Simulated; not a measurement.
# SrO6B2Sb, r2SCAN: a self-consistent calculation at fixed positions

Program: an electronic-structure code (development build), plane waves with its own PAW datasets. The cell is a known structure type with other elements put in, then strained and with its atoms displaced. It was generated, and needn't be a real material.

## Input

Lengths are in Å, energies in eV and positions fractional. Keys for the starting density, mixing and convergence are left out.

```yaml
crystal:
  lattice:
    - [2.488464, 4.30765, 0.005454]
    - [-2.497219, 4.312705, 0.004752]
    - [-2.493507, 1.445915, 5.651462]
  atoms:
    - { symbol: Sr, position: [0.990665, 0.991583, 0.993525] }
    - { symbol: O, position: [0.452977, 0.205992, 0.735362] }
    - { symbol: O, position: [0.322972, 0.725123, 0.728935] }
    - { symbol: O, position: [0.958526, 0.586349, 0.742037] }
    - { symbol: O, position: [0.540595, 0.785394, 0.253995] }
    - { symbol: O, position: [0.660355, 0.3009, 0.256653] }
    - { symbol: O, position: [0.040152, 0.40811, 0.268193] }
    - { symbol: B, position: [0.275982, 0.473501, 0.783412] }
    - { symbol: B, position: [0.722853, 0.524834, 0.228303] }
    - { symbol: Sb, position: [0.492724, 0.011742, 0.496896] }
kpoints:
  mp_grid: { grid: [4, 5, 3], shift: [0.0, 0.5, 0.5] }
magnetization:
  spin_polarized: false
scf:
  occupations: { method: gaussian, width: 0.0277 }
  lower_state_search: "off"
hamiltonian:
  pseudopotentials: { kind: paw }
  xc: r2scan
total_charge: -2
basis:
  ecutwfc: 500
```

## Result

- Free energy: -13763.8638 eV per cell, -1376.3864 eV per atom (its zero depends on the PAW datasets)
- Energy extrapolated to zero smearing: -13763.8629 eV per cell
- Valence electrons: 69
- k-points at the start of the run: 31
- Spin: not polarised

Electrons near each atom are the smooth valence density's integral over a sphere (radii in Å: Sr 1.40, O 0.95, B 1.15, Sb 1.40). The spheres may overlap, only waves up to 11 Å⁻¹ are summed, and the values aren't ionic charges.

| Atom | Electrons |
|---|---|
| Sr 1 | 8.12 |
| O 2 | 6.03 |
| O 3 | 6.05 |
| O 4 | 5.97 |
| O 5 | 6.11 |
| O 6 | 6.11 |
| O 7 | 6.01 |
| B 8 | 6.05 |
| B 9 | 6.87 |
| Sb 10 | 13.52 |

Long-wave Fourier components of the smooth valence density, as its integral over the cell times exp(-iG·r), in electrons:

| h k l | d, Å | Re | Im |
|---|---|---|---|
| 0 0 1 | 5.650 | -6.57 | 0.00 |
| 0 1 1 | 4.187 | -9.58 | 2.14 |
| 1 0 0 | 4.180 | -10.4 | -0.56 |
| 1 1 0 | 4.175 | -9.94 | 0.29 |
| 0 1 0 | 3.847 | 4.37 | -0.35 |
| 1 1 1 | 3.845 | 4.06 | 0.30 |
| 1 0 -1 | 3.841 | 4.06 | 0.18 |
| 0 1 2 | 3.026 | 24.9 | -0.55 |
| 1 0 1 | 3.025 | 24.1 | 1.99 |
| 1 1 -1 | 3.018 | 24.4 | 0.60 |
| 0 0 2 | 2.825 | -15.3 | 0.08 |
| 1 1 2 | 2.668 | 0.13 | 0.50 |
| 0 1 -1 | 2.666 | 0.35 | -0.08 |
| 1 0 -2 | 2.663 | 0.88 | -1.38 |

This state isn't known to be the ground state.
